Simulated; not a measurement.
# O4K2F2S2, r2SCAN: a self-consistent calculation at fixed positions

Program: an electronic-structure code (development build), plane waves with its own PAW datasets. The cell is strained, with displaced atoms. It was generated, and needn't be a real material.

## Input

Lengths are in Å, energies in eV and positions fractional. Keys for the starting density, mixing and convergence are left out.

```yaml
crystal:
  lattice:
    - [7.023769, 0.050201, 0.017505]
    - [0.040835, 5.749768, 0.067942]
    - [-1.41994, 0.043001, 4.554295]
  atoms:
    - { symbol: O, position: [0.693266, 1.0e-05, 0.304768] }
    - { symbol: O, position: [0.319435, 0.555645, 0.646025] }
    - { symbol: O, position: [0.306664, 0.953729, 0.659172] }
    - { symbol: O, position: [0.688237, 0.466177, 0.298813] }
    - { symbol: K, position: [0.292877, 0.217857, 0.165921] }
    - { symbol: K, position: [0.69745, 0.74887, 0.854253] }
    - { symbol: F, position: [0.896571, 0.235501, 0.817687] }
    - { symbol: F, position: [0.162076, 0.740389, 0.235435] }
    - { symbol: S, position: [0.824866, 0.2339, 0.415183] }
    - { symbol: S, position: [0.193607, 0.766271, 0.572822] }
kpoints:
  mp_grid: { grid: [3, 3, 4], shift: [0.0, 0.5, 0.5] }
magnetization:
  spin_polarized: false
scf:
  occupations: { method: fermi_dirac }
  lower_state_search: "off"
hamiltonian:
  pseudopotentials: { kind: paw }
  xc: r2scan
basis:
  ecutwfc: 500
```

## Result

- Free energy: -8790.8436 eV per cell, -879.0844 eV per atom (its zero depends on the PAW datasets)
- Energy extrapolated to zero smearing: -8790.8436 eV per cell
- Valence electrons: 68
- k-points at the start of the run: 18
- Spin: not polarised

Electrons near each atom are the smooth valence density's integral over a sphere (radii in Å: O 0.95, K 1.40, F 0.96, S 1.32). The spheres may overlap, only waves up to 11 Å⁻¹ are summed, and the values aren't ionic charges.

| Atom | Electrons |
|---|---|
| O 1 | 5.67 |
| O 2 | 5.98 |
| O 3 | 6.16 |
| O 4 | 5.68 |
| K 5 | 7.80 |
| K 6 | 7.82 |
| F 7 | 6.69 |
| F 8 | 6.88 |
| S 9 | 6.37 |
| S 10 | 9.37 |

Long-wave Fourier components of the smooth valence density, as its integral over the cell times exp(-iG·r), in electrons:

| h k l | d, Å | Re | Im |
|---|---|---|---|
| 1 0 0 | 6.710 | -0.43 | -1.93 |
| 0 1 0 | 5.748 | 2.69 | 2.57 |
| 0 0 1 | 4.557 | -5.84 | -2.48 |
| 1 0 -1 | 4.426 | -0.60 | 3.33 |
| 1 1 0 | 4.410 | 8.20 | -4.00 |
| 1 -1 0 | 4.322 | -6.68 | 2.62 |
| 0 1 1 | 3.612 | -4.60 | -2.93 |
| 0 1 -1 | 3.531 | 5.01 | -2.92 |
| 1 -1 -1 | 3.523 | 20.5 | -0.45 |
| 1 1 -1 | 3.491 | -21.0 | -2.89 |
| 2 0 0 | 3.355 | -27.3 | 0.65 |
| 1 0 1 | 3.339 | 2.88 | 5.10 |
| 2 0 -1 | 3.189 | 18.6 | -6.36 |
| 2 1 0 | 2.924 | 14.4 | -4.22 |

This state isn't known to be the ground state.
